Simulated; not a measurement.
# S4Cs2Co2, LDA +U: a self-consistent calculation at fixed positions

Program: an electronic-structure code (development build), plane waves with its own PAW datasets. The cell is a known structure type with other elements put in, at an estimated volume. It was generated, and needn't be a real material.

## Input

Lengths are in Å, energies in eV and positions fractional. Keys for the starting density, mixing and convergence are left out.

```yaml
crystal:
  lattice:
    - [0.0, 0.0, 5.349035]
    - [7.036645, 0.0, 0.0]
    - [3.518323, 5.881964, -2.674517]
  atoms:
    - { symbol: S, position: [0.0, 0.244, 0.0], spin: 0.0 }
    - { symbol: S, position: [0.0, 0.756, 0.0], spin: 0.0 }
    - { symbol: Cs, position: [0.329, 0.671, 0.658], spin: 0.0 }
    - { symbol: Cs, position: [0.671, 0.329, 0.342], spin: 0.0 }
    - { symbol: Co, position: [0.242, 0.0, 0.0], spin: 3.0 }
    - { symbol: Co, position: [0.758, 0.0, 0.0], spin: 3.0 }
    - { symbol: S, position: [0.651, 0.849, 0.302], spin: 0.0 }
    - { symbol: S, position: [0.349, 0.151, 0.698], spin: 0.0 }
kpoints:
  mp_grid: { grid: [4, 3, 3], shift: [0.5, 0.0, 0.5] }
magnetization:
  spin_polarized: true
scf:
  occupations: { method: fermi_dirac }
hamiltonian:
  pseudopotentials: { kind: paw }
  xc: lda
  hubbard:
    projectors: all-electron-ortho-atomic
    sites: [{ species: Co, l: d, u_eff: 1.81 }]
    double_counting: amf
basis:
  ecutwfc: 420
```

## Result

- Free energy: -24619.2505 eV per cell, -3077.4063 eV per atom (its zero depends on the PAW datasets)
- Energy extrapolated to zero smearing: -24619.1502 eV per cell
- Valence electrons: 76
- k-points at the start of the run: 18 (the crystal's symmetry wasn't imposed)
- Spin: collinear
- Total spin moment of the cell: about 0.7 μB

Electrons near each atom are the smooth valence density's integral over a sphere (radii in Å: S 1.32, Cs 1.40, Co 1.39). The spheres may overlap, only waves up to 11 Å⁻¹ are summed, and the values aren't ionic charges. The spin moments are the program's own, from other spheres that don't overlap.

| Atom | Electrons | Spin moment, μB |
|---|---|---|
| S 1 | 5.36 | 0.03 |
| S 2 | 5.36 | 0.03 |
| Cs 3 | 6.67 | 0.00 |
| Cs 4 | 6.67 | 0.00 |
| Co 5 | 17.07 | 1.28 |
| Co 6 | 17.08 | -0.80 |
| S 7 | 5.29 | 0.03 |
| S 8 | 5.29 | 0.03 |

Long-wave Fourier components of the smooth valence density, as its integral over the cell times exp(-iG·r), in electrons:

| h k l | d, Å | Re | Im |
|---|---|---|---|
| 0 1 1 | 6.039 | 31.0 | 0.00 |
| 0 1 0 | 6.039 | 31.0 | 0.00 |
| 0 0 1 | 5.882 | 30.5 | 0.00 |
| 1 0 0 | 4.869 | -0.22 | 0.01 |
| 1 0 -1 | 4.869 | -0.22 | 0.01 |
| 1 -1 -1 | 4.258 | 3.67 | 0.01 |
| 1 1 0 | 4.258 | 3.67 | 0.01 |
| 0 2 1 | 3.518 | 34.6 | 0.00 |
| 1 1 1 | 3.449 | -0.49 | 0.00 |
| 1 -1 0 | 3.449 | -0.49 | 0.00 |
| 1 -1 -2 | 3.449 | -0.49 | 0.00 |
| 1 1 -1 | 3.449 | -0.49 | 0.00 |
| 0 1 2 | 3.425 | 28.3 | 0.00 |
| 0 1 -1 | 3.425 | 28.3 | 0.00 |

This state isn't known to be the ground state.
